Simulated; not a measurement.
# O8Zn2Au4Ge2, PBE: a self-consistent calculation at fixed positions

Program: an electronic-structure code (development build), plane waves with its own PAW datasets. The cell is a known structure type with other elements put in, at an estimated volume. It was generated, and needn't be a real material.

## Input

Lengths are in Å, energies in eV and positions fractional. Keys for the starting density, mixing and convergence are left out.

```yaml
crystal:
  lattice:
    - [7.11216, 0.0, 0.0]
    - [0.0, 5.598578, 0.0]
    - [0.023566, 0.0, 5.489431]
  atoms:
    - { symbol: O, position: [0.265, 0.773, 0.337] }
    - { symbol: O, position: [0.765, 0.227, 0.837] }
    - { symbol: Zn, position: [0.014, 0.189, 0.004] }
    - { symbol: Zn, position: [0.514, 0.811, 0.504] }
    - { symbol: O, position: [0.737, 0.647, 0.427] }
    - { symbol: O, position: [0.237, 0.353, 0.927] }
    - { symbol: O, position: [0.537, 0.109, 0.391] }
    - { symbol: O, position: [0.037, 0.891, 0.891] }
    - { symbol: Au, position: [0.75, 0.698, 0.0] }
    - { symbol: Au, position: [0.25, 0.302, 0.5] }
    - { symbol: Ge, position: [0.261, 0.684, 0.001] }
    - { symbol: Ge, position: [0.761, 0.316, 0.501] }
    - { symbol: O, position: [0.927, 0.167, 0.334] }
    - { symbol: O, position: [0.427, 0.833, 0.834] }
    - { symbol: Au, position: [0.501, 0.199, 0.012] }
    - { symbol: Au, position: [0.001, 0.801, 0.512] }
kpoints:
  mp_grid: { grid: [3, 3, 4], shift: [0.5, 0.0, 0.0] }
magnetization:
  spin_polarized: false
scf:
  occupations: { method: fermi_dirac }
  lower_state_search: "off"
hamiltonian:
  pseudopotentials: { kind: paw }
  xc: pbe
basis:
  ecutwfc: 420
```

## Result

- Free energy: -72352.0540 eV per cell, -4522.0034 eV per atom (its zero depends on the PAW datasets)
- Energy extrapolated to zero smearing: -72351.9808 eV per cell
- Valence electrons: 176
- k-points at the start of the run: 14
- Spin: not polarised

Electrons near each atom are the smooth valence density's integral over a sphere (radii in Å: O 0.95, Zn 1.40, Au 1.40, Ge 1.40). The spheres may overlap, only waves up to 11 Å⁻¹ are summed, and the values aren't ionic charges.

| Atom | Electrons |
|---|---|
| O 1 | 5.63 |
| O 2 | 5.63 |
| Zn 3 | 12.32 |
| Zn 4 | 12.32 |
| O 5 | 5.67 |
| O 6 | 5.67 |
| O 7 | 5.66 |
| O 8 | 5.66 |
| Au 9 | 17.60 |
| Au 10 | 17.60 |
| Ge 11 | 13.91 |
| Ge 12 | 13.91 |
| O 13 | 5.75 |
| O 14 | 5.75 |
| Au 15 | 17.90 |
| Au 16 | 17.90 |

Long-wave Fourier components of the smooth valence density, as its integral over the cell times exp(-iG·r), in electrons:

| h k l | d, Å | Re | Im |
|---|---|---|---|
| 0 1 0 | 5.599 | 6.98 | 0.00 |
| 1 1 0 | 4.399 | -1.62 | 5.38 |
| 1 -1 0 | 4.399 | 1.62 | -5.38 |
| 1 0 1 | 4.355 | -6.19 | -0.82 |
| 1 0 -1 | 4.337 | -8.29 | -3.42 |
| 0 1 1 | 3.920 | -1.89 | -0.79 |
| 0 1 -1 | 3.920 | 1.89 | -0.79 |
| 2 0 0 | 3.556 | -7.06 | 2.96 |
| 1 1 1 | 3.437 | 1.47 | 3.85 |
| 1 -1 1 | 3.437 | 1.47 | 3.85 |
| 1 1 -1 | 3.428 | 2.92 | 1.46 |
| 1 -1 -1 | 3.428 | 2.92 | 1.46 |
| 2 1 0 | 3.002 | 41.5 | -0.67 |
| 2 -1 0 | 3.002 | 41.5 | -0.67 |

This state isn't known to be the ground state.
